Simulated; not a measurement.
# NdS2K, PBE: a self-consistent calculation at fixed positions

Program: an electronic-structure code (development build), plane waves with its own PAW datasets. The cell is a known structure type with other elements put in, at an estimated volume. It was generated, and needn't be a real material.

## Input

Lengths are in Å, energies in eV and positions fractional. Keys for the starting density, mixing and convergence are left out.

```yaml
crystal:
  lattice:
    - [2.043129, 3.538803, 0.0]
    - [-2.043129, 3.538803, 0.0]
    - [-2.043129, 1.179598, 7.435285]
  atoms:
    - { symbol: Nd, position: [0.5, 0.0, 0.5] }
    - { symbol: S, position: [0.2327, 0.5346, 0.6981] }
    - { symbol: S, position: [0.7673, 0.4654, 0.3019] }
    - { symbol: K, position: [0.0, 0.0, 0.0] }
kpoints:
  mp_grid: { grid: [5, 5, 3], shift: [0.0, 0.5, 0.0] }
magnetization:
  spin_polarized: false
scf:
  occupations: { method: gaussian, width: 0.2862 }
  lower_state_search: "off"
hamiltonian:
  pseudopotentials: { kind: paw }
  xc: pbe
basis:
  ecutwfc: 420
```

## Result

- Free energy: -10678.7021 eV per cell, -2669.6755 eV per atom (its zero depends on the PAW datasets)
- Energy extrapolated to zero smearing: -10678.3394 eV per cell
- Valence electrons: 35
- k-points at the start of the run: 24
- Spin: not polarised

Electrons near each atom are the smooth valence density's integral over a sphere (radii in Å: Nd 1.40, S 1.32, K 1.40). The spheres may overlap, only waves up to 11 Å⁻¹ are summed, and the values aren't ionic charges.

| Atom | Electrons |
|---|---|
| Nd 1 | 11.55 |
| S 2 | 5.39 |
| S 3 | 5.39 |
| K 4 | 7.84 |

Long-wave Fourier components of the smooth valence density, as its integral over the cell times exp(-iG·r), in electrons:

| h k l | d, Å | Re | Im |
|---|---|---|---|
| 0 0 1 | 7.435 | -7.58 | 0.00 |
| 0 0 2 | 3.718 | 8.35 | 0.00 |
| 1 1 0 | 3.495 | -1.25 | 0.00 |
| 0 1 1 | 3.495 | -1.25 | 0.00 |
| 1 0 0 | 3.495 | -1.25 | 0.00 |
| 1 1 1 | 3.373 | 6.74 | 0.00 |
| 0 1 0 | 3.373 | 6.74 | 0.00 |
| 1 0 -1 | 3.373 | 6.74 | 0.00 |
| 0 1 2 | 2.988 | 16.4 | 0.00 |
| 1 0 1 | 2.988 | 16.4 | 0.00 |
| 1 1 -1 | 2.988 | 16.4 | 0.00 |
| 1 1 2 | 2.772 | 1.16 | 0.00 |
| 0 1 -1 | 2.772 | 1.16 | 0.00 |
| 1 0 -2 | 2.772 | 1.16 | 0.00 |

This state isn't known to be the ground state.
